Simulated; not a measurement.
# Ni10Nd2, r2SCAN: a self-consistent calculation at fixed positions

Program: an electronic-structure code (development build), plane waves with its own PAW datasets. The cell is disordered. It was generated, and needn't be a real material.

## Input

Lengths are in Å, energies in eV and positions fractional. Keys for the starting density, mixing and convergence are left out.

```yaml
crystal:
  lattice:
    - [5.651655, -0.254776, 0.047034]
    - [-0.134292, 5.612988, -0.211571]
    - [0.01768, -0.336093, 5.971281]
  atoms:
    - { symbol: Ni, position: [0.874083, 0.62284, 0.953895] }
    - { symbol: Ni, position: [0.810117, 0.163481, 0.358647] }
    - { symbol: Ni, position: [0.093571, 0.414254, 0.172991] }
    - { symbol: Ni, position: [0.986447, 0.026066, 0.019996] }
    - { symbol: Ni, position: [0.321386, 0.186043, 0.844262] }
    - { symbol: Ni, position: [0.581537, 0.646725, 0.238206] }
    - { symbol: Ni, position: [0.724066, 0.260594, 0.769019] }
    - { symbol: Ni, position: [0.453266, 0.246582, 0.206872] }
    - { symbol: Ni, position: [0.181824, 0.282399, 0.510399] }
    - { symbol: Ni, position: [0.448889, 0.970424, 0.464807] }
    - { symbol: Nd, position: [0.963134, 0.751943, 0.520657] }
    - { symbol: Nd, position: [0.422321, 0.674559, 0.807933] }
kpoints:
  mp_grid: { grid: [3, 3, 3], shift: [0.0, 0.0, 0.5] }
magnetization:
  spin_polarized: false
scf:
  occupations: { method: fermi_dirac }
  lower_state_search: standard
hamiltonian:
  pseudopotentials: { kind: paw }
  xc: r2scan
basis:
  ecutwfc: 500
```

## Result

- Free energy: -73134.1615 eV per cell, -6094.5135 eV per atom (its zero depends on the PAW datasets)
- Energy extrapolated to zero smearing: -73133.5715 eV per cell
- Valence electrons: 208
- k-points at the start of the run: 14
- Spin: not polarised

Electrons near each atom are the smooth valence density's integral over a sphere (radii in Å: Ni 1.38, Nd 1.40). The spheres may overlap, only waves up to 11 Å⁻¹ are summed, and the values aren't ionic charges.

| Atom | Electrons |
|---|---|
| Ni 1 | 17.85 |
| Ni 2 | 17.82 |
| Ni 3 | 17.86 |
| Ni 4 | 17.62 |
| Ni 5 | 17.86 |
| Ni 6 | 17.63 |
| Ni 7 | 17.49 |
| Ni 8 | 17.82 |
| Ni 9 | 17.81 |
| Ni 10 | 17.82 |
| Nd 11 | 11.58 |
| Nd 12 | 11.58 |

Long-wave Fourier components of the smooth valence density, as the integral over the cell of the density times exp(-iG·r), in electrons:

| h k l | d, Å | Re | Im |
|---|---|---|---|
| 0 0 1 | 5.954 | 6.72 | -18.0 |
| 1 0 0 | 5.644 | 0.03 | 1.23 |
| 0 1 0 | 5.581 | 2.62 | -41.3 |
| 0 1 -1 | 4.275 | -14.1 | -0.38 |
| 1 0 1 | 4.111 | 19.1 | 9.77 |
| 1 -1 0 | 4.111 | 11.5 | -1.93 |
| 1 0 -1 | 4.081 | 11.6 | 5.07 |
| 0 1 1 | 3.895 | -19.8 | 11.8 |
| 1 1 0 | 3.840 | -25.6 | -3.95 |
| 1 -1 1 | 3.506 | 45.5 | -26.6 |
| 1 1 -1 | 3.317 | 6.32 | -5.71 |
| 1 -1 -1 | 3.272 | -0.13 | -9.54 |
| 1 1 1 | 3.143 | 8.06 | 9.51 |
| 0 0 2 | 2.977 | -2.21 | 19.7 |

This state isn't known to be the ground state. Spin polarisation was switched off, and a magnetic state may lie much lower.
